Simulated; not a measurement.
# F10Hf2VNa, r2SCAN: a self-consistent calculation at fixed positions

Program: an electronic-structure code (development build), plane waves with its own PAW datasets. The cell is a crystal's, with a point defect. It was generated, and needn't be a real material.

## Input

Lengths are in Å, energies in eV and positions fractional. Keys for the starting density, mixing and convergence are left out.

```yaml
crystal:
  lattice:
    - [4.471313, 3.308896, 0.018254]
    - [4.446686, -3.275723, -0.008462]
    - [3.326, -0.01506, -6.744517]
  atoms:
    - { symbol: F, position: [0.252229, 0.244241, 0.908942] }
    - { symbol: F, position: [0.696616, 0.766518, 0.120938] }
    - { symbol: Hf, position: [0.499788, 0.508892, 0.777951] }
    - { symbol: Hf, position: [0.516016, 0.49128, 0.222379] }
    - { symbol: V, position: [0.998791, 0.002368, 0.503833] }
    - { symbol: F, position: [0.496167, 0.478708, 0.506415] }
    - { symbol: F, position: [0.195752, 0.799726, 0.302783] }
    - { symbol: F, position: [0.783624, 0.176276, 0.317296] }
    - { symbol: F, position: [0.807036, 0.21474, 0.701453] }
    - { symbol: F, position: [0.327335, 0.661829, 0.999711] }
    - { symbol: F, position: [0.695937, 0.315419, 0.984925] }
    - { symbol: Na, position: [0.98261, 0.994836, 0.997529] }
    - { symbol: F, position: [0.254942, 0.286575, 0.329596] }
    - { symbol: F, position: [0.72351, 0.745044, 0.652548] }
kpoints:
  mp_grid: { grid: [4, 4, 3], shift: [0.0, 0.5, 0.0] }
magnetization:
  spin_polarized: false
scf:
  occupations: { method: gaussian, width: 0.0309 }
  lower_state_search: "off"
hamiltonian:
  pseudopotentials: { kind: paw }
  xc: r2scan
basis:
  ecutwfc: 500
```

## Result

- Free energy: -43985.5189 eV per cell, -3141.8228 eV per atom (its zero depends on the PAW datasets)
- Energy extrapolated to zero smearing: -43985.5144 eV per cell
- Valence electrons: 144
- k-points at the start of the run: 24
- Spin: not polarised

Electrons near each atom are the smooth valence density's integral over a sphere (radii in Å: F 0.96, Hf 1.40, V 1.40, Na 1.40). The spheres may overlap, only waves up to 11 Å⁻¹ are summed, and the values aren't ionic charges.

| Atom | Electrons |
|---|---|
| F 1 | 6.76 |
| F 2 | 6.85 |
| Hf 3 | 24.64 |
| Hf 4 | 24.75 |
| V 5 | 12.14 |
| F 6 | 6.80 |
| F 7 | 6.77 |
| F 8 | 6.82 |
| F 9 | 6.80 |
| F 10 | 6.87 |
| F 11 | 6.85 |
| Na 12 | 8.69 |
| F 13 | 6.83 |
| F 14 | 6.85 |

Long-wave Fourier components of the smooth valence density, as its integral over the cell times exp(-iG·r), in electrons:

| h k l | d, Å | Re | Im |
|---|---|---|---|
| 0 0 1 | 6.748 | 7.91 | -6.02 |
| 1 0 0 | 5.110 | -34.3 | 8.88 |
| 0 1 0 | 5.059 | -31.8 | -6.95 |
| 1 0 1 | 4.753 | -18.9 | -2.81 |
| 0 1 1 | 4.750 | -8.50 | -0.98 |
| 1 1 1 | 4.397 | 5.10 | -5.14 |
| 1 1 0 | 4.001 | 69.4 | -0.38 |
| 1 0 -1 | 3.622 | -3.64 | -1.63 |
| 0 1 -1 | 3.587 | -10.8 | 3.69 |
| 1 1 2 | 3.432 | -17.8 | 8.51 |
| 0 0 2 | 3.374 | -17.3 | 3.90 |
| 1 -1 0 | 3.292 | 58.8 | 6.56 |
| 0 1 2 | 3.271 | 54.2 | 2.23 |
| 1 0 2 | 3.259 | 58.0 | -2.29 |

This state isn't known to be the ground state.
